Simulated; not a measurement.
# Ag2Te4Ga2Se, r2SCAN: a self-consistent calculation at fixed positions

Program: an electronic-structure code (development build), plane waves with its own PAW datasets. The cell is a crystal's, with a point defect. It was generated, and needn't be a real material.

## Input

Lengths are in Å, energies in eV and positions fractional. Keys for the starting density, mixing and convergence are left out.

```yaml
crystal:
  lattice:
    - [-0.000398, 6.652487, 0.000558]
    - [6.641143, -0.000398, 0.001009]
    - [3.319415, 3.325515, -6.320512]
  atoms:
    - { symbol: Ag, position: [0.038792, 0.984254, 0.97957] }
    - { symbol: Ag, position: [0.750158, 0.284187, 0.483132] }
    - { symbol: Te, position: [0.360695, 0.386101, 0.763341] }
    - { symbol: Te, position: [0.626307, 0.170741, 0.236041] }
    - { symbol: Te, position: [0.866918, 0.893561, 0.745281] }
    - { symbol: Te, position: [0.131198, 0.597373, 0.26207] }
    - { symbol: Ga, position: [0.478053, 0.480268, 0.024719] }
    - { symbol: Ga, position: [0.25223, 0.747105, 0.498436] }
    - { symbol: Se, position: [0.94608, 0.425918, 0.76191] }
kpoints:
  mp_grid: { grid: [3, 3, 3], shift: [0.0, 0.0, 0.0] }
magnetization:
  spin_polarized: false
scf:
  occupations: { method: tetrahedron }
  lower_state_search: "off"
hamiltonian:
  pseudopotentials: { kind: paw }
  xc: r2scan
basis:
  ecutwfc: 500
```

## Result

- Free energy: -56245.1925 eV per cell, -6249.4658 eV per atom (its zero depends on the PAW datasets)
- Valence electrons: 144
- k-points at the start of the run: 14
- Spin: not polarised

Electrons near each atom are the smooth valence density's integral over a sphere (radii in Å: Ag 1.40, Te 1.40, Ga 1.40, Se 1.40). The spheres may overlap, only waves up to 11 Å⁻¹ are summed, and the values aren't ionic charges.

| Atom | Electrons |
|---|---|
| Ag 1 | 17.98 |
| Ag 2 | 18.04 |
| Te 3 | 14.08 |
| Te 4 | 14.11 |
| Te 5 | 14.03 |
| Te 6 | 14.16 |
| Ga 7 | 11.90 |
| Ga 8 | 11.88 |
| Se 9 | 15.01 |

Long-wave Fourier components of the smooth valence density, as its integral over the cell times exp(-iG·r), in electrons:

| h k l | d, Å | Re | Im |
|---|---|---|---|
| 0 0 1 | 6.321 | 1.82 | 12.9 |
| 1 0 0 | 5.888 | 18.4 | 3.84 |
| 1 0 1 | 5.887 | 0.81 | 7.92 |
| 0 1 0 | 5.880 | -15.3 | -15.7 |
| 0 1 1 | 5.879 | 9.07 | -1.22 |
| 1 -1 0 | 4.700 | -13.6 | -3.24 |
| 1 1 1 | 4.700 | 8.74 | -8.10 |
| 1 1 0 | 3.772 | 42.0 | 32.5 |
| 1 -1 1 | 3.772 | 41.6 | 30.8 |
| 1 -1 -1 | 3.772 | 52.7 | -35.2 |
| 1 1 2 | 3.771 | 55.5 | -35.5 |
| 1 0 -1 | 3.560 | 5.27 | -23.3 |
| 1 0 2 | 3.560 | -6.04 | 4.84 |
| 0 1 -1 | 3.559 | 6.12 | 4.68 |

This state isn't known to be the ground state.
